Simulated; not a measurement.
# Ca4O8Cr2, r2SCAN: a self-consistent calculation at fixed positions

Program: an electronic-structure code (development build), plane waves with its own PAW datasets. The cell is a known structure type with other elements put in, at an estimated volume. It was generated, and needn't be a real material.

## Input

Lengths are in Å, energies in eV and positions fractional. Keys for the starting density, mixing and convergence are left out.

```yaml
crystal:
  lattice:
    - [3.02639, 4.776039, 0.0]
    - [3.02639, -4.776039, 0.0]
    - [0.0, 0.0, -7.377537]
  atoms:
    - { symbol: Ca, position: [0.1882, 0.8118, 0.75] }
    - { symbol: Ca, position: [0.8118, 0.1882, 0.25] }
    - { symbol: O, position: [0.72758, 0.81244, 0.75] }
    - { symbol: O, position: [0.27242, 0.18756, 0.25] }
    - { symbol: O, position: [0.81244, 0.72758, 0.25] }
    - { symbol: O, position: [0.18756, 0.27242, 0.75] }
    - { symbol: O, position: [0.24929, 0.75071, 0.43598] }
    - { symbol: O, position: [0.75071, 0.24929, 0.93598] }
    - { symbol: O, position: [0.75071, 0.24929, 0.56402] }
    - { symbol: O, position: [0.24929, 0.75071, 0.06402] }
    - { symbol: Ca, position: [0.5, 0.5, 0.0] }
    - { symbol: Ca, position: [0.5, 0.5, 0.5] }
    - { symbol: Cr, position: [0.85361, 0.14639, 0.75] }
    - { symbol: Cr, position: [0.14639, 0.85361, 0.25] }
kpoints:
  mp_grid: { grid: [4, 4, 3], shift: [0.0, 0.0, 0.0] }
magnetization:
  spin_polarized: false
scf:
  occupations: { method: fermi_dirac, width: 0.0232 }
  lower_state_search: "off"
hamiltonian:
  pseudopotentials: { kind: paw }
  xc: r2scan
total_charge: -2
basis:
  ecutwfc: 500
```

## Result

- Free energy: -18595.5201 eV per cell, -1328.2514 eV per atom (its zero depends on the PAW datasets)
- Energy extrapolated to zero smearing: -18595.5014 eV per cell
- Valence electrons: 118
- k-points at the start of the run: 14
- Spin: not polarised

Electrons near each atom are the smooth valence density's integral over a sphere (radii in Å: Ca 1.40, O 0.95, Cr 1.40). The spheres may overlap, only waves up to 11 Å⁻¹ are summed, and the values aren't ionic charges.

| Atom | Electrons |
|---|---|
| Ca 1 | 8.48 |
| Ca 2 | 8.48 |
| O 3 | 5.79 |
| O 4 | 5.79 |
| O 5 | 5.79 |
| O 6 | 5.79 |
| O 7 | 5.80 |
| O 8 | 5.80 |
| O 9 | 5.80 |
| O 10 | 5.80 |
| Ca 11 | 8.53 |
| Ca 12 | 8.53 |
| Cr 13 | 16.42 |
| Cr 14 | 16.42 |

Long-wave Fourier components of the smooth valence density, as its integral over the cell times exp(-iG·r), in electrons:

| h k l | d, Å | Re | Im |
|---|---|---|---|
| 0 1 0 | 5.113 | 7.40 | 0.00 |
| 1 0 0 | 5.113 | 7.40 | 0.00 |
| 1 -1 0 | 4.776 | -4.92 | 0.00 |
| 0 1 1 | 4.202 | 13.6 | 0.00 |
| 0 1 -1 | 4.202 | -13.6 | 0.00 |
| 1 0 1 | 4.202 | -13.6 | 0.00 |
| 1 0 -1 | 4.202 | 13.6 | 0.00 |
| 1 -1 1 | 4.009 | -22.0 | 0.00 |
| 1 -1 -1 | 4.009 | 22.0 | 0.00 |
| 0 0 2 | 3.689 | -26.9 | 0.00 |
| 1 1 0 | 3.026 | 41.9 | 0.00 |
| 0 1 2 | 2.991 | -29.0 | 0.00 |
| 0 1 -2 | 2.991 | -29.0 | 0.00 |
| 1 0 2 | 2.991 | -29.0 | 0.00 |

This state isn't known to be the ground state.
